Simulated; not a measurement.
# CoP2Rh2, r2SCAN: a self-consistent calculation at fixed positions

Program: an electronic-structure code (development build), plane waves with its own PAW datasets. The cell is a known structure type with other elements put in, then strained and with its atoms displaced. It was generated, and needn't be a real material.

## Input

Lengths are in Å, energies in eV and positions fractional. Keys for the starting density, mixing and convergence are left out.

```yaml
crystal:
  lattice:
    - [-0.001252, 3.778237, -0.03566]
    - [3.706048, -0.001252, 0.016413]
    - [1.825847, 1.946177, -5.934276]
  atoms:
    - { symbol: Co, position: [0.985995, 0.012824, 0.003979] }
    - { symbol: P, position: [0.34697, 0.346442, 0.297438] }
    - { symbol: P, position: [0.641739, 0.639869, 0.716182] }
    - { symbol: Rh, position: [0.74335, 0.262762, 0.498632] }
    - { symbol: Rh, position: [0.26417, 0.752143, 0.506406] }
kpoints:
  mp_grid: { grid: [5, 5, 3], shift: [0.0, 0.0, 0.0] }
magnetization:
  spin_polarized: false
scf:
  occupations: { method: fermi_dirac, width: 0.0868 }
  lower_state_search: "off"
hamiltonian:
  pseudopotentials: { kind: paw }
  xc: r2scan
basis:
  ecutwfc: 500
```

## Result

- Free energy: -19478.4999 eV per cell, -3895.7000 eV per atom (its zero depends on the PAW datasets)
- Energy extrapolated to zero smearing: -19478.4110 eV per cell
- Valence electrons: 61
- k-points at the start of the run: 38
- Spin: not polarised

Electrons near each atom are the smooth valence density's integral over a sphere (radii in Å: Co 1.39, P 1.39, Rh 1.40). The spheres may overlap, only waves up to 11 Å⁻¹ are summed, and the values aren't ionic charges.

| Atom | Electrons |
|---|---|
| Co 1 | 15.85 |
| P 2 | 5.34 |
| P 3 | 5.23 |
| Rh 4 | 17.01 |
| Rh 5 | 17.01 |

Long-wave Fourier components of the smooth valence density, as its integral over the cell times exp(-iG·r), in electrons:

| h k l | d, Å | Re | Im |
|---|---|---|---|
| 0 0 1 | 5.924 | -16.2 | 0.16 |
| 1 0 1 | 3.619 | 12.8 | 0.80 |
| 1 0 0 | 3.579 | 9.02 | 1.14 |
| 0 1 0 | 3.546 | 9.79 | -1.18 |
| 0 1 1 | 3.528 | 10.7 | -1.45 |
| 0 0 2 | 2.962 | 30.7 | -1.04 |
| 1 0 2 | 2.756 | 12.4 | 0.46 |
| 0 1 -1 | 2.715 | 15.6 | -0.49 |
| 1 0 -1 | 2.704 | 15.1 | 1.54 |
| 0 1 2 | 2.691 | 14.5 | -1.68 |
| 1 -1 0 | 2.646 | -4.90 | 1.51 |
| 1 1 1 | 2.645 | -4.72 | 1.56 |
| 1 -1 1 | 2.434 | 27.9 | 1.76 |
| 1 1 2 | 2.421 | 27.8 | -2.26 |

This state isn't known to be the ground state.
